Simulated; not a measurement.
# O2Si2Tb, a composed functional: a self-consistent calculation at fixed positions

Program: an electronic-structure code (development build), plane waves with its own PAW datasets. The cell is a known structure type with other elements put in, at an estimated volume. It was generated, and needn't be a real material.

## Input

Lengths are in Å, energies in eV and positions fractional. Keys for the starting density, mixing and convergence are left out.

```yaml
crystal:
  lattice:
    - [0.0, 3.847082, 0.0]
    - [3.847082, 0.0, 0.0]
    - [1.923541, 1.923541, -4.740375]
  atoms:
    - { symbol: O, position: [0.75, 0.25, 0.5] }
    - { symbol: O, position: [0.25, 0.75, 0.5] }
    - { symbol: Si, position: [0.3725, 0.3725, 0.255] }
    - { symbol: Si, position: [0.6275, 0.6275, 0.745] }
    - { symbol: Tb, position: [0.0, 0.0, 0.0] }
kpoints:
  mp_grid: { grid: [5, 5, 4], shift: [0.5, 0.5, 0.0] }
magnetization:
  spin_polarized: false
scf:
  occupations: { method: fermi_dirac }
  lower_state_search: "off"
hamiltonian:
  pseudopotentials: { kind: paw }
  xc:
    exchange: { pbe: { weight: 1.0, kappa: 0.813, mu: 0.1225 } }
    correlation: lda
basis:
  ecutwfc: 420
```

## Result

- Free energy: -12293.0372 eV per cell, -2458.6074 eV per atom (its zero depends on the PAW datasets)
- Energy extrapolated to zero smearing: -12292.6521 eV per cell
- Valence electrons: 39
- k-points at the start of the run: 33
- Spin: not polarised

Electrons near each atom are the smooth valence density's integral over a sphere (radii in Å: O 0.95, Si 1.40, Tb 1.40). The spheres may overlap, only waves up to 11 Å⁻¹ are summed, and the values aren't ionic charges.

| Atom | Electrons |
|---|---|
| O 1 | 5.56 |
| O 2 | 5.56 |
| Si 3 | 3.28 |
| Si 4 | 3.28 |
| Tb 5 | 16.99 |

Long-wave Fourier components of the smooth valence density, as its integral over the cell times exp(-iG·r), in electrons:

| h k l | d, Å | Re | Im |
|---|---|---|---|
| 0 0 1 | 4.740 | 4.60 | 0.00 |
| 0 1 0 | 3.565 | 10.8 | 0.00 |
| 0 1 1 | 3.565 | 10.8 | 0.00 |
| 1 0 0 | 3.565 | 10.8 | 0.00 |
| 1 0 1 | 3.565 | 10.8 | 0.00 |
| 1 1 1 | 2.720 | 3.83 | 0.00 |
| 1 -1 0 | 2.720 | 3.83 | 0.00 |
| 0 1 2 | 2.442 | 10.3 | 0.00 |
| 0 1 -1 | 2.442 | 10.3 | 0.00 |
| 1 0 2 | 2.442 | 10.3 | 0.00 |
| 1 0 -1 | 2.442 | 10.3 | 0.00 |
| 0 0 2 | 2.370 | 16.3 | 0.00 |
| 1 1 0 | 2.359 | 16.9 | 0.00 |
| 1 1 2 | 2.359 | 16.9 | 0.00 |

This state isn't known to be the ground state.
